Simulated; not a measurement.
# NdLiS2, PBE: a self-consistent calculation at fixed positions

Program: an electronic-structure code (development build), plane waves with its own PAW datasets. The cell is a known structure type with other elements put in, then strained and with its atoms displaced. It was generated, and needn't be a real material.

## Input

Lengths are in Å, energies in eV and positions fractional. Keys for the starting density, mixing and convergence are left out.

```yaml
crystal:
  lattice:
    - [3.844904, -0.00466, 0.027738]
    - [-1.926488, 3.264796, -0.031453]
    - [-1.877416, 1.055866, 6.391239]
  atoms:
    - { symbol: Nd, position: [0.531851, 0.529715, 0.498004] }
    - { symbol: Li, position: [0.989968, 0.91057, 0.020244] }
    - { symbol: S, position: [0.305697, 0.786905, 0.738016] }
    - { symbol: S, position: [0.805667, 0.330362, 0.306373] }
kpoints:
  mp_grid: { grid: [6, 6, 3], shift: [0.5, 0.0, 0.0] }
magnetization:
  spin_polarized: false
scf:
  occupations: { method: fermi_dirac }
  lower_state_search: "off"
hamiltonian:
  pseudopotentials: { kind: paw }
  xc: pbe
basis:
  ecutwfc: 420
```

## Result

- Free energy: -9344.0007 eV per cell, -2336.0002 eV per atom (its zero depends on the PAW datasets)
- Energy extrapolated to zero smearing: -9343.7443 eV per cell
- Valence electrons: 29
- k-points at the start of the run: 54
- Spin: not polarised

Electrons near each atom are the smooth valence density's integral over a sphere (radii in Å: Nd 1.40, Li 1.40, S 1.32). The spheres may overlap, only waves up to 11 Å⁻¹ are summed, and the values aren't ionic charges.

| Atom | Electrons |
|---|---|
| Nd 1 | 11.92 |
| Li 2 | 2.50 |
| S 3 | 5.44 |
| S 4 | 5.67 |

Long-wave Fourier components of the smooth valence density, as its integral over the cell times exp(-iG·r), in electrons:

| h k l | d, Å | Re | Im |
|---|---|---|---|
| 0 0 1 | 6.410 | -11.2 | -0.13 |
| 1 0 0 | 3.265 | -5.22 | 1.57 |
| 1 -1 -1 | 3.258 | -3.33 | -0.15 |
| 0 1 0 | 3.222 | -6.23 | 2.64 |
| 0 0 2 | 3.205 | 3.73 | 1.25 |
| 1 -1 0 | 3.152 | 2.81 | -1.13 |
| 1 0 -1 | 3.122 | 3.06 | 0.09 |
| 0 1 1 | 3.079 | 3.76 | 2.23 |
| 1 0 1 | 2.735 | 11.3 | -3.25 |
| 0 1 -1 | 2.713 | 11.2 | -1.07 |
| 1 -1 -2 | 2.707 | 10.8 | 0.44 |
| 1 -1 1 | 2.534 | -3.48 | -1.01 |
| 1 0 -2 | 2.500 | -1.78 | 1.53 |
| 0 1 2 | 2.475 | -1.74 | 0.14 |

This state isn't known to be the ground state.
